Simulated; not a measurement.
# Ba4Zn2P4, a composed functional: a self-consistent calculation at fixed positions

Program: an electronic-structure code (development build), plane waves with its own PAW datasets. The cell is a slab in vacuum. It was generated, and needn't be a real material.

## Input

Lengths are in Å, energies in eV and positions fractional. Keys for the starting density, mixing and convergence are left out.

```yaml
crystal:
  lattice:
    - [7.14093, 0.0, 0.0]
    - [0.012246, -6.399446, 0.0]
    - [0.0, 0.0, 20.60637237]
  atoms:
    - { symbol: Ba, position: [0.955342, 0.278158, 0.41249376] }
    - { symbol: Ba, position: [0.499901, 0.304574, 0.58750624] }
    - { symbol: Ba, position: [0.885237, 0.792455, 0.58570995] }
    - { symbol: Ba, position: [0.552645, 0.720113, 0.42002665] }
    - { symbol: Zn, position: [0.215895, 0.99379, 0.51467642] }
    - { symbol: Zn, position: [0.231305, 0.520255, 0.49868916] }
    - { symbol: P, position: [0.388997, 0.798499, 0.57343881] }
    - { symbol: P, position: [0.011675, 0.705384, 0.42502387] }
    - { symbol: P, position: [0.459887, 0.29667, 0.4353761] }
    - { symbol: P, position: [0.990265, 0.267342, 0.56888632] }
kpoints:
  mp_grid: { grid: [3, 3, 1], shift: [0.0, 0.0, 0.0] }
magnetization:
  spin_polarized: false
scf:
  occupations: { method: fermi_dirac }
  lower_state_search: "off"
hamiltonian:
  pseudopotentials: { kind: paw }
  xc: { exchange: { rpw86: 0.13, rpbe: 0.87 }, correlation: lyp }
efield:
  axis: 3
  dipole_correction: true
basis:
  ecutwfc: 420
```

## Result

- Free energy: -33547.4607 eV per cell, -3354.7461 eV per atom (its zero depends on the PAW datasets)
- Energy extrapolated to zero smearing: -33547.4542 eV per cell
- Valence electrons: 84
- k-points at the start of the run: 5
- Spin: not polarised

Electrons near each atom are the smooth valence density's integral over a sphere (radii in Å: Ba 1.40, Zn 1.40, P 1.39). The spheres may overlap, only waves up to 11 Å⁻¹ are summed, and the values aren't ionic charges.

| Atom | Electrons |
|---|---|
| Ba 1 | 7.42 |
| Ba 2 | 7.38 |
| Ba 3 | 7.35 |
| Ba 4 | 7.41 |
| Zn 5 | 11.40 |
| Zn 6 | 11.33 |
| P 7 | 4.61 |
| P 8 | 4.43 |
| P 9 | 4.44 |
| P 10 | 4.35 |

Long-wave Fourier components of the smooth valence density, as the integral over the cell of the density times exp(-iG·r), in electrons:

| h k l | d, Å | Re | Im |
|---|---|---|---|
| 0 0 1 | 20.606 | -75.0 | 1.36 |
| 0 0 2 | 10.303 | 52.1 | -2.30 |
| 1 0 0 | 7.141 | 3.07 | -16.1 |
| 0 0 3 | 6.869 | -24.9 | 2.73 |
| 1 0 1 | 6.747 | -1.74 | 15.7 |
| 1 0 -1 | 6.747 | -4.15 | 18.0 |
| 0 1 0 | 6.399 | -4.82 | 1.73 |
| 0 1 1 | 6.112 | 4.10 | 1.77 |
| 0 1 -1 | 6.112 | 4.25 | -5.29 |
| 1 0 2 | 5.869 | 0.39 | -17.2 |
| 1 0 -2 | 5.869 | 4.94 | -20.1 |
| 0 1 2 | 5.436 | -2.47 | -4.36 |
| 0 1 -2 | 5.436 | -2.63 | 7.94 |
| 0 0 4 | 5.152 | 2.95 | -2.82 |

This state isn't known to be the ground state.
